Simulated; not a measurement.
# As2Ni2Ca, PBE0: a self-consistent calculation at fixed positions

Program: an electronic-structure code (development build), plane waves with its own PAW datasets. The cell is a known structure type with other elements put in, at an estimated volume. It was generated, and needn't be a real material.

## Input

Lengths are in Å, energies in eV and positions fractional. Keys for the starting density, mixing and convergence are left out.

```yaml
crystal:
  lattice:
    - [4.034445, 0.0, 0.0]
    - [-2.017223, 3.493934, 0.0]
    - [0.0, 0.0, 6.60065]
  atoms:
    - { symbol: As, position: [0.3333, 0.6667, 0.2382] }
    - { symbol: As, position: [0.6667, 0.3333, 0.7618] }
    - { symbol: Ni, position: [0.3333, 0.6667, 0.6331], spin: 2.0 }
    - { symbol: Ni, position: [0.6667, 0.3333, 0.3669], spin: 2.0 }
    - { symbol: Ca, position: [0.0, 0.0, 0.0] }
kpoints:
  mp_grid: { grid: [5, 5, 3], shift: [0, 0, 0] }
magnetization:
  spin_polarized: true
scf:
  occupations: { method: fermi_dirac }
hamiltonian:
  pseudopotentials: { kind: paw }
  xc: pbe0
basis:
  ecutwfc: 420
```

## Result

- Free energy: -23210.1781 eV per cell, -4642.0356 eV per atom (its zero depends on the PAW datasets)
- Energy extrapolated to zero smearing: -23210.1701 eV per cell
- Valence electrons: 76
- k-points at the start of the run: 24
- Spin: collinear
- Total spin moment of the cell: about 3.1 μB

Electrons near each atom are the smooth valence density's integral over a sphere (radii in Å: As 1.40, Ni 1.38, Ca 1.40). The spheres may overlap, only waves up to 11 Å⁻¹ are summed, and the values aren't ionic charges. The spin moments are the program's own, from other spheres that don't overlap.

| Atom | Electrons | Spin moment, μB |
|---|---|---|
| As 1 | 14.25 | 0.14 |
| As 2 | 14.25 | 0.14 |
| Ni 3 | 17.37 | 1.21 |
| Ni 4 | 17.37 | 1.21 |
| Ca 5 | 8.59 | 0.07 |

Long-wave Fourier components of the smooth valence density, as the integral over the cell of the density times exp(-iG·r), in electrons:

| h k l | d, Å | Re | Im |
|---|---|---|---|
| 0 0 1 | 6.601 | -12.0 | 0.00 |
| 1 0 0 | 3.494 | -19.2 | 0.00 |
| 0 1 0 | 3.494 | -19.2 | 0.00 |
| 1 -1 0 | 3.494 | -19.2 | 0.00 |
| 0 0 2 | 3.300 | -18.0 | 0.00 |
| 0 1 1 | 3.088 | 14.1 | 0.00 |
| 0 1 -1 | 3.088 | 14.1 | 0.00 |
| 1 0 1 | 3.088 | 14.1 | 0.00 |
| 1 0 -1 | 3.088 | 14.2 | 0.00 |
| 1 -1 1 | 3.088 | 14.2 | 0.00 |
| 1 -1 -1 | 3.088 | 14.1 | 0.00 |
| 1 0 2 | 2.399 | -8.67 | 0.00 |
| 1 0 -2 | 2.399 | 36.9 | 0.00 |
| 0 1 2 | 2.399 | 37.1 | 0.00 |

This state isn't known to be the ground state.
